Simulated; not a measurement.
# Bi3Sr2, PBE: a self-consistent calculation at fixed positions

Program: an electronic-structure code (development build), plane waves with its own PAW datasets. The cell is a known structure type with other elements put in, then strained and with its atoms displaced. It was generated, and needn't be a real material.

## Input

Lengths are in Å, energies in eV and positions fractional. Keys for the starting density, mixing and convergence are left out.

```yaml
crystal:
  lattice:
    - [-2.514629, 3.954238, 4.95354]
    - [4.795468, -0.130649, -0.008293]
    - [2.29802, 3.961922, -5.064253]
  atoms:
    - { symbol: Bi, position: [0.993216, 0.002742, 0.989293] }
    - { symbol: Bi, position: [0.696277, 0.501813, 0.691557] }
    - { symbol: Bi, position: [0.295541, 0.501776, 0.305495] }
    - { symbol: Sr, position: [0.723096, 0.211004, 0.280741] }
    - { symbol: Sr, position: [0.271021, 0.773742, 0.72379] }
kpoints:
  mp_grid: { grid: [3, 4, 3], shift: [0.0, 0.0, 0.0] }
magnetization:
  spin_polarized: false
scf:
  occupations: { method: gaussian, width: 0.1272 }
  lower_state_search: "off"
hamiltonian:
  pseudopotentials: { kind: paw }
  xc: pbe
basis:
  ecutwfc: 420
```

## Result

- Free energy: -44281.5472 eV per cell, -8856.3094 eV per atom (its zero depends on the PAW datasets)
- Energy extrapolated to zero smearing: -44281.5421 eV per cell
- Valence electrons: 65
- k-points at the start of the run: 19
- Spin: not polarised

Electrons near each atom are the smooth valence density's integral over a sphere (radii in Å: Bi 1.40, Sr 1.40). The spheres may overlap, only waves up to 11 Å⁻¹ are summed, and the values aren't ionic charges.

| Atom | Electrons |
|---|---|
| Bi 1 | 12.79 |
| Bi 2 | 12.89 |
| Bi 3 | 12.88 |
| Sr 4 | 7.97 |
| Sr 5 | 7.98 |

Long-wave Fourier components of the smooth valence density, as its integral over the cell times exp(-iG·r), in electrons:

| h k l | d, Å | Re | Im |
|---|---|---|---|
| 0 0 1 | 6.289 | 0.93 | 0.81 |
| 1 0 0 | 6.120 | 2.51 | 0.28 |
| 1 0 -1 | 5.003 | 21.5 | -0.34 |
| 1 -1 -1 | 4.328 | -9.07 | -0.70 |
| 0 1 0 | 4.313 | -8.25 | 0.18 |
| 1 -1 0 | 4.200 | 4.49 | 1.25 |
| 0 1 1 | 4.001 | 5.35 | 0.08 |
| 1 0 1 | 3.953 | 6.14 | 0.60 |
| 0 1 -1 | 3.234 | 23.7 | -0.26 |
| 2 -1 -1 | 3.200 | 22.2 | 0.56 |
| 1 -1 -2 | 3.152 | 24.0 | -0.50 |
| 0 0 2 | 3.144 | -13.4 | 1.14 |
| 1 0 -2 | 3.104 | 6.26 | -0.56 |
| 1 1 0 | 3.098 | 22.0 | 0.86 |

This state isn't known to be the ground state.
